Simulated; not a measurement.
# La4Sb3Au4, a composed functional: a self-consistent calculation at fixed positions

Program: an electronic-structure code (development build), plane waves with its own PAW datasets. The cell is a crystal's, with a point defect. It was generated, and needn't be a real material.

## Input

Lengths are in Å, energies in eV and positions fractional. Keys for the starting density, mixing and convergence are left out.

```yaml
crystal:
  lattice:
    - [2.270866, 4.040735, -0.053157]
    - [-2.40805, 4.119932, -0.062834]
    - [0.035115, -0.243005, 16.938576]
  atoms:
    - { symbol: La, position: [0.98704, 0.001898, 0.999401] }
    - { symbol: La, position: [0.990052, 0.986732, 0.499434] }
    - { symbol: Sb, position: [0.334686, 0.342845, 0.11504] }
    - { symbol: Sb, position: [0.646051, 0.677336, 0.617391] }
    - { symbol: Sb, position: [0.653385, 0.673776, 0.890938] }
    - { symbol: Au, position: [0.341524, 0.326698, 0.658537] }
    - { symbol: Au, position: [0.660611, 0.663192, 0.15849] }
    - { symbol: Au, position: [0.330368, 0.327333, 0.844866] }
    - { symbol: Au, position: [0.652054, 0.680531, 0.344204] }
    - { symbol: La, position: [0.003722, 0.99796, 0.248045] }
    - { symbol: La, position: [0.001542, 0.006047, 0.750556] }
kpoints:
  mp_grid: { grid: [5, 5, 1], shift: [0.0, 0.5, 0.0] }
magnetization:
  spin_polarized: false
scf:
  occupations: { method: fermi_dirac }
  lower_state_search: "off"
hamiltonian:
  pseudopotentials: { kind: paw }
  xc:
    exchange: { pbe: { weight: 1.0, kappa: 1.082, mu: 0.2602 } }
    correlation: pbesol
basis:
  ecutwfc: 420
```

## Result

- Free energy: -97801.6976 eV per cell, -8891.0634 eV per atom (its zero depends on the PAW datasets)
- Energy extrapolated to zero smearing: -97801.5960 eV per cell
- Valence electrons: 165
- k-points at the start of the run: 13
- Spin: not polarised

Electrons near each atom are the smooth valence density's integral over a sphere (radii in Å: La 1.40, Sb 1.40, Au 1.40). The spheres may overlap, only waves up to 11 Å⁻¹ are summed, and the values aren't ionic charges.

| Atom | Electrons |
|---|---|
| La 1 | 8.19 |
| La 2 | 8.10 |
| Sb 3 | 13.24 |
| Sb 4 | 13.23 |
| Sb 5 | 13.24 |
| Au 6 | 17.94 |
| Au 7 | 17.95 |
| Au 8 | 17.93 |
| Au 9 | 17.78 |
| La 10 | 8.20 |
| La 11 | 8.23 |

Long-wave Fourier components of the smooth valence density, as its integral over the cell times exp(-iG·r), in electrons:

| h k l | d, Å | Re | Im |
|---|---|---|---|
| 0 0 1 | 16.933 | 11.8 | 9.43 |
| 0 0 2 | 8.467 | -22.1 | -13.4 |
| 0 0 3 | 5.644 | -5.64 | 11.0 |
| 0 0 4 | 4.233 | -48.0 | 1.40 |
| 0 1 0 | 4.117 | -19.2 | 10.7 |
| 1 1 0 | 4.077 | -19.8 | -9.64 |
| 0 1 -1 | 4.017 | -29.5 | -5.78 |
| 1 0 0 | 3.999 | -25.7 | 8.15 |
| 1 1 -1 | 3.990 | 18.4 | 11.0 |
| 0 1 1 | 3.985 | 18.5 | -10.2 |
| 1 1 1 | 3.939 | -25.9 | 2.25 |
| 1 0 -1 | 3.902 | -25.5 | -3.18 |
| 1 0 1 | 3.883 | 19.4 | -10.3 |
| 0 1 -2 | 3.728 | 16.9 | -4.24 |

This state isn't known to be the ground state.
